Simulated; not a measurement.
# BaSi2Ag2, r2SCAN: a self-consistent calculation at fixed positions

Program: an electronic-structure code (development build), plane waves with its own PAW datasets. The cell is a known structure type with other elements put in, then strained and with its atoms displaced. It was generated, and needn't be a real material.

## Input

Lengths are in Å, energies in eV and positions fractional. Keys for the starting density, mixing and convergence are left out.

```yaml
crystal:
  lattice:
    - [0.073098, 4.162885, 0.048908]
    - [4.354385, 0.073098, 0.000698]
    - [2.212835, 2.054501, -5.495649]
  atoms:
    - { symbol: Ba, position: [0.038655, 0.043837, 0.991352] }
    - { symbol: Si, position: [0.312729, 0.40785, 0.246702] }
    - { symbol: Si, position: [0.537729, 0.568052, 0.837156] }
    - { symbol: Ag, position: [0.665788, 0.262373, 0.495771] }
    - { symbol: Ag, position: [0.242712, 0.766824, 0.532786] }
kpoints:
  mp_grid: { grid: [5, 5, 3], shift: [0.5, 0.5, 0.5] }
magnetization:
  spin_polarized: false
scf:
  occupations: { method: fermi_dirac }
  lower_state_search: "off"
hamiltonian:
  pseudopotentials: { kind: paw }
  xc: r2scan
basis:
  ecutwfc: 500
```

## Result

- Free energy: -22450.2792 eV per cell, -4490.0558 eV per atom (its zero depends on the PAW datasets)
- Energy extrapolated to zero smearing: -22450.2499 eV per cell
- Valence electrons: 56
- k-points at the start of the run: 38
- Spin: not polarised

Electrons near each atom are the smooth valence density's integral over a sphere (radii in Å: Ba 1.40, Si 1.40, Ag 1.40). The spheres may overlap, only waves up to 11 Å⁻¹ are summed, and the values aren't ionic charges.

| Atom | Electrons |
|---|---|
| Ba 1 | 7.56 |
| Si 2 | 3.56 |
| Si 3 | 3.50 |
| Ag 4 | 18.26 |
| Ag 5 | 18.23 |

Long-wave Fourier components of the smooth valence density, as its integral over the cell times exp(-iG·r), in electrons:

| h k l | d, Å | Re | Im |
|---|---|---|---|
| 0 0 1 | 5.519 | -24.4 | 2.94 |
| 0 1 1 | 4.049 | -1.49 | 0.04 |
| 0 1 0 | 4.049 | 1.98 | -1.74 |
| 1 0 0 | 3.923 | -4.43 | -4.58 |
| 1 0 1 | 3.863 | 12.0 | 0.42 |
| 1 1 1 | 3.060 | -18.4 | -3.41 |
| 1 -1 0 | 2.957 | -17.5 | -8.13 |
| 0 1 2 | 2.810 | 9.36 | -2.42 |
| 0 1 -1 | 2.810 | 5.60 | -0.86 |
| 1 0 -1 | 2.788 | 6.10 | 0.69 |
| 0 0 2 | 2.760 | 24.3 | -3.08 |
| 1 0 2 | 2.725 | -7.48 | -1.56 |
| 1 1 0 | 2.696 | 24.9 | 3.35 |
| 1 1 2 | 2.658 | 22.9 | -0.67 |

This state isn't known to be the ground state.
